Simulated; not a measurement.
# Se2ReAu, a composed functional: a self-consistent calculation at fixed positions

Program: an electronic-structure code (development build), plane waves with its own PAW datasets. The cell is a known structure type with other elements put in, at an estimated volume. It was generated, and needn't be a real material.

## Input

Lengths are in Å, energies in eV and positions fractional. Keys for the starting density, mixing and convergence are left out.

```yaml
crystal:
  lattice:
    - [3.754961, 0.0, 0.0]
    - [-1.877481, 3.251892, 0.0]
    - [-1.877481, 1.083964, 7.195903]
  atoms:
    - { symbol: Se, position: [0.14, 0.86, 0.42], spin: 0.0 }
    - { symbol: Re, position: [0.73, 0.27, 0.19], spin: 2.0 }
    - { symbol: Au, position: [0.27, 0.73, 0.81], spin: 0.0 }
    - { symbol: Se, position: [0.0, 0.0, 0.0], spin: 0.0 }
kpoints:
  mp_grid: { grid: [6, 6, 3], shift: [0, 0, 0] }
magnetization:
  spin_polarized: true
scf:
  occupations: { method: fermi_dirac }
hamiltonian:
  pseudopotentials: { kind: paw }
  xc:
    exchange: pbe
    correlation: pbe
    exx: { coeff: 0.396, omega: 0.107 }
basis:
  ecutwfc: 420
```

## Result

- Free energy: -34964.1875 eV per cell, -8741.0469 eV per atom (its zero depends on the PAW datasets)
- Energy extrapolated to zero smearing: -34964.1830 eV per cell
- Valence electrons: 66
- k-points at the start of the run: 34
- Spin: collinear
- Total spin moment of the cell: about 1.9 μB

Electrons near each atom are the smooth valence density's integral over a sphere (radii in Å: Se 1.40, Re 1.40, Au 1.40). The spheres may overlap, only waves up to 11 Å⁻¹ are summed, and the values aren't ionic charges. The spin moments are the program's own, from other spheres that don't overlap.

| Atom | Electrons | Spin moment, μB |
|---|---|---|
| Se 1 | 15.01 | 0.07 |
| Re 2 | 13.40 | 1.40 |
| Au 3 | 17.85 | 0.03 |
| Se 4 | 15.48 | -0.01 |

Long-wave Fourier components of the smooth valence density, as its integral over the cell times exp(-iG·r), in electrons:

| h k l | d, Å | Re | Im |
|---|---|---|---|
| 0 0 1 | 7.196 | 13.0 | -3.41 |
| 0 0 2 | 3.598 | 1.65 | 12.8 |
| 1 0 0 | 3.216 | 15.9 | -12.3 |
| 1 -1 -1 | 3.216 | 15.9 | 12.3 |
| 0 1 0 | 3.216 | 15.9 | 12.3 |
| 0 1 1 | 3.114 | -10.9 | -9.99 |
| 1 0 -1 | 3.114 | -10.9 | 9.99 |
| 1 -1 0 | 3.114 | -11.0 | -9.99 |
| 1 0 1 | 2.785 | 16.9 | 2.11 |
| 1 -1 -2 | 2.785 | 16.9 | -2.11 |
| 0 1 -1 | 2.785 | 16.9 | -2.11 |
| 1 0 -2 | 2.598 | -3.32 | -6.53 |
| 1 -1 1 | 2.598 | -3.32 | 6.53 |
| 0 1 2 | 2.598 | -3.32 | 6.53 |

This state isn't known to be the ground state.
